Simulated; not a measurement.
# PrO2, PBE +U with spin-orbit coupling: a self-consistent calculation at fixed positions

Program: an electronic-structure code (development build), plane waves with its own PAW datasets. The cell is a known structure type with other elements put in, at an estimated volume. It was generated, and needn't be a real material.

## Input

Lengths are in Å, energies in eV and positions fractional. Keys for the starting density, mixing and convergence are left out.

```yaml
crystal:
  lattice:
    - [0.0, 2.71649929, 2.71649929]
    - [2.71649929, 0.0, 2.71649929]
    - [2.71649929, 2.71649929, 0.0]
  atoms:
    - { symbol: Pr, position: [0.0, 0.0, 0.0] }
    - { symbol: O, position: [0.25, 0.25, 0.25] }
    - { symbol: O, position: [0.75, 0.75, 0.75] }
kpoints:
  mp_grid: { grid: [6, 6, 6], shift: [0.0, 0.0, 0.0] }
magnetization:
  noncollinear: true
  spin_orbit: true
scf:
  occupations: { method: fermi_dirac }
hamiltonian:
  pseudopotentials: { kind: paw_fr }
  xc: pbe
  hubbard:
    projectors: all-electron-ortho-atomic
    sites: [{ species: Pr, l: f, u_eff: 5.83 }]
    double_counting: amf
basis:
  ecutwfc: 420
```

## Result

- Free energy: -8082.4759 eV per cell, -2694.1586 eV per atom (its zero depends on the PAW datasets)
- Energy extrapolated to zero smearing: -8082.4360 eV per cell
- Valence electrons: 25
- k-points at the start of the run: 112 (the crystal's symmetry wasn't imposed)
- Spin: spinor wavefunctions, with every site's spin moment under 0.01 μB

Electrons near each atom are the smooth valence density's integral over a sphere (radii in Å: Pr 1.40, O 0.95). The spheres may overlap, only waves up to 11 Å⁻¹ are summed, and the values aren't ionic charges.

| Atom | Electrons |
|---|---|
| Pr 1 | 10.59 |
| O 2 | 5.64 |
| O 3 | 5.64 |

Eigenvalues of the Hubbard occupation matrices (spin and orbital together):

- Pr 1 4f: 0.02 0.02 0.02 0.02 0.02 0.02 0.02 0.02 0.03 0.03 0.09 0.09 0.88 0.88

Long-wave Fourier components of the smooth valence density, as its integral over the cell times exp(-iG·r), in electrons:

| h k l | d, Å | Re | Im |
|---|---|---|---|
| 0 0 1 | 3.137 | 6.01 | 0.00 |
| 0 1 0 | 3.137 | 6.01 | 0.00 |
| 1 0 0 | 3.137 | 6.01 | 0.00 |
| 1 1 1 | 3.137 | 6.01 | 0.00 |
| 0 1 1 | 2.716 | -3.58 | 0.00 |
| 1 0 1 | 2.716 | -3.58 | 0.00 |
| 1 1 0 | 2.716 | -3.58 | 0.00 |
| 0 1 -1 | 1.921 | 7.79 | 0.00 |
| 1 0 -1 | 1.921 | 7.79 | 0.00 |
| 1 1 2 | 1.921 | 7.79 | 0.00 |
| 1 2 1 | 1.921 | 7.78 | 0.00 |
| 1 -1 0 | 1.921 | 7.78 | 0.00 |
| 2 1 1 | 1.921 | 7.78 | 0.00 |
| 0 1 2 | 1.638 | 1.02 | 0.00 |

A later search on this cell and these settings reached a lower state, so the state above isn't the ground state. An open f shell has many self-consistent states, and a run often ends in a higher one.
